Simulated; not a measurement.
# Gd2PtSi4Al6, PBE: a self-consistent calculation at fixed positions

Program: an electronic-structure code (development build), plane waves with its own PAW datasets. The cell is strained, with displaced atoms. It was generated, and needn't be a real material.

## Input

Lengths are in Å, energies in eV and positions fractional. Keys for the starting density, mixing and convergence are left out.

```yaml
crystal:
  lattice:
    - [4.274171, -0.143525, -0.004192]
    - [-2.261382, 3.814371, -0.083581]
    - [-2.195656, 0.914852, 17.675348]
  atoms:
    - { symbol: Gd, position: [0.442263, 0.563157, 0.304098] }
    - { symbol: Gd, position: [0.563263, 0.449812, 0.698629] }
    - { symbol: Pt, position: [0.956063, 0.975826, 0.009153] }
    - { symbol: Si, position: [0.15216, 0.873572, 0.409923] }
    - { symbol: Si, position: [0.831582, 0.162752, 0.593701] }
    - { symbol: Si, position: [0.767633, 0.241298, 0.206464] }
    - { symbol: Si, position: [0.254518, 0.736777, 0.801656] }
    - { symbol: Al, position: [0.846509, 0.20074, 0.455066] }
    - { symbol: Al, position: [0.170507, 0.822573, 0.553546] }
    - { symbol: Al, position: [0.68416, 0.313426, 0.041919] }
    - { symbol: Al, position: [0.343436, 0.693523, 0.956819] }
    - { symbol: Al, position: [0.056118, 0.965586, 0.152345] }
    - { symbol: Al, position: [0.92447, 0.065282, 0.839383] }
kpoints:
  mp_grid: { grid: [5, 5, 1], shift: [0.5, 0.5, 0.5] }
magnetization:
  spin_polarized: false
scf:
  occupations: { method: fermi_dirac }
  lower_state_search: "off"
hamiltonian:
  pseudopotentials: { kind: paw }
  xc: pbe
basis:
  ecutwfc: 420
```

## Result

- Free energy: -36946.9507 eV per cell, -2842.0731 eV per atom (its zero depends on the PAW datasets)
- Energy extrapolated to zero smearing: -36946.0408 eV per cell
- Valence electrons: 88
- k-points at the start of the run: 13
- Spin: not polarised

Electrons near each atom are the smooth valence density's integral over a sphere (radii in Å: Gd 1.40, Pt 1.40, Si 1.40, Al 1.40). The spheres may overlap, only waves up to 11 Å⁻¹ are summed, and the values aren't ionic charges.

| Atom | Electrons |
|---|---|
| Gd 1 | 15.81 |
| Gd 2 | 15.81 |
| Pt 3 | 17.24 |
| Si 4 | 3.36 |
| Si 5 | 3.44 |
| Si 6 | 3.29 |
| Si 7 | 3.36 |
| Al 8 | 2.07 |
| Al 9 | 2.10 |
| Al 10 | 2.17 |
| Al 11 | 2.19 |
| Al 12 | 2.02 |
| Al 13 | 1.97 |

Long-wave Fourier components of the smooth valence density, as its integral over the cell times exp(-iG·r), in electrons:

| h k l | d, Å | Re | Im |
|---|---|---|---|
| 0 0 1 | 17.688 | 5.26 | -0.66 |
| 0 0 2 | 8.844 | -5.94 | -1.57 |
| 0 0 3 | 5.896 | 33.9 | -3.11 |
| 0 0 4 | 4.422 | 19.3 | -3.78 |
| 1 -1 -1 | 3.801 | -5.46 | 2.73 |
| 1 -1 0 | 3.788 | 25.3 | 2.71 |
| 0 1 0 | 3.736 | -6.29 | 2.44 |
| 0 1 1 | 3.674 | 23.6 | 0.39 |
| 1 -1 -2 | 3.648 | 7.83 | 2.01 |
| 0 1 -1 | 3.638 | 12.0 | 3.34 |
| 1 -1 1 | 3.614 | 20.2 | 1.09 |
| 1 0 0 | 3.588 | -6.58 | 4.10 |
| 1 0 -1 | 3.582 | 23.3 | 4.36 |
| 0 0 5 | 3.538 | -4.75 | -3.08 |

This state isn't known to be the ground state.
